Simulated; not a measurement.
# Si2Pd2Gd2, PBE +U: a self-consistent calculation at fixed positions

Program: an electronic-structure code (development build), plane waves with its own PAW datasets. The cell is a known structure type with other elements put in, at an estimated volume. It was generated, and needn't be a real material.

## Input

Lengths are in Å, energies in eV and positions fractional. Keys for the starting density, mixing and convergence are left out.

```yaml
crystal:
  lattice:
    - [-2.2212459, 3.5478305, 3.82517086]
    - [4.4424918, 0.0, 0.0]
    - [2.2212459, 3.5478305, -3.82517086]
  atoms:
    - { symbol: Si, position: [0.656, 0.341, 0.974] }
    - { symbol: Si, position: [0.026, 0.341, 0.344] }
    - { symbol: Pd, position: [0.2275, 0.0057, 0.2161] }
    - { symbol: Pd, position: [0.7839, 0.0057, 0.7725] }
    - { symbol: Gd, position: [0.6371, 0.6371, 0.3629] }
    - { symbol: Gd, position: [0.2077, 0.7077, 0.7923] }
kpoints:
  mp_grid: { grid: [4, 5, 4], shift: [0.5, 0.0, 0.5] }
magnetization:
  spin_polarized: true
scf:
  occupations: { method: fermi_dirac }
hamiltonian:
  pseudopotentials: { kind: paw }
  xc: pbe
  hubbard:
    projectors: all-electron-ortho-atomic
    sites:
      - { species: Gd, l: f, u_eff: 5.31 }
      - { species: Pd, l: d, u_eff: 1.43 }
basis:
  ecutwfc: 420
```

## Result

- Free energy: -33886.2395 eV per cell, -5647.7066 eV per atom (its zero depends on the PAW datasets)
- Energy extrapolated to zero smearing: -33886.1980 eV per cell
- Valence electrons: 80
- k-points at the start of the run: 26
- Spin: collinear
- Total spin moment of the cell: about 14.4 μB

Electrons near each atom are the smooth valence density's integral over a sphere (radii in Å: Si 1.40, Pd 1.40, Gd 1.40). The spheres may overlap, only waves up to 11 Å⁻¹ are summed, and the values aren't ionic charges. The spin moments are the program's own, from other spheres that don't overlap.

| Atom | Electrons | Spin moment, μB |
|---|---|---|
| Si 1 | 3.36 | -0.03 |
| Si 2 | 3.36 | -0.03 |
| Pd 3 | 17.41 | -0.03 |
| Pd 4 | 17.41 | -0.03 |
| Gd 5 | 15.70 | 7.09 |
| Gd 6 | 15.65 | 7.10 |

Long-wave Fourier components of the smooth valence density, as the integral over the cell of the density times exp(-iG·r), in electrons:

| h k l | d, Å | Re | Im |
|---|---|---|---|
| 0 0 1 | 5.202 | 0.96 | 1.33 |
| 1 0 0 | 5.202 | 0.96 | -1.33 |
| 0 1 0 | 3.842 | 14.1 | 17.3 |
| 1 -1 -1 | 3.842 | 14.1 | 17.3 |
| 1 0 -1 | 3.825 | 13.2 | -17.2 |
| 0 1 1 | 3.765 | 3.33 | 0.00 |
| 1 -1 0 | 3.765 | 3.33 | 0.00 |
| 1 0 1 | 3.548 | -3.33 | 0.00 |
| 0 1 -1 | 2.683 | 10.6 | -5.27 |
| 1 1 0 | 2.683 | 10.6 | -5.27 |
| 1 -1 -2 | 2.683 | 10.6 | -5.28 |
| 2 -1 -1 | 2.683 | 10.6 | -5.28 |
| 0 1 2 | 2.606 | -27.0 | -17.0 |
| 1 1 1 | 2.606 | -27.0 | 17.0 |

This state isn't known to be the ground state.
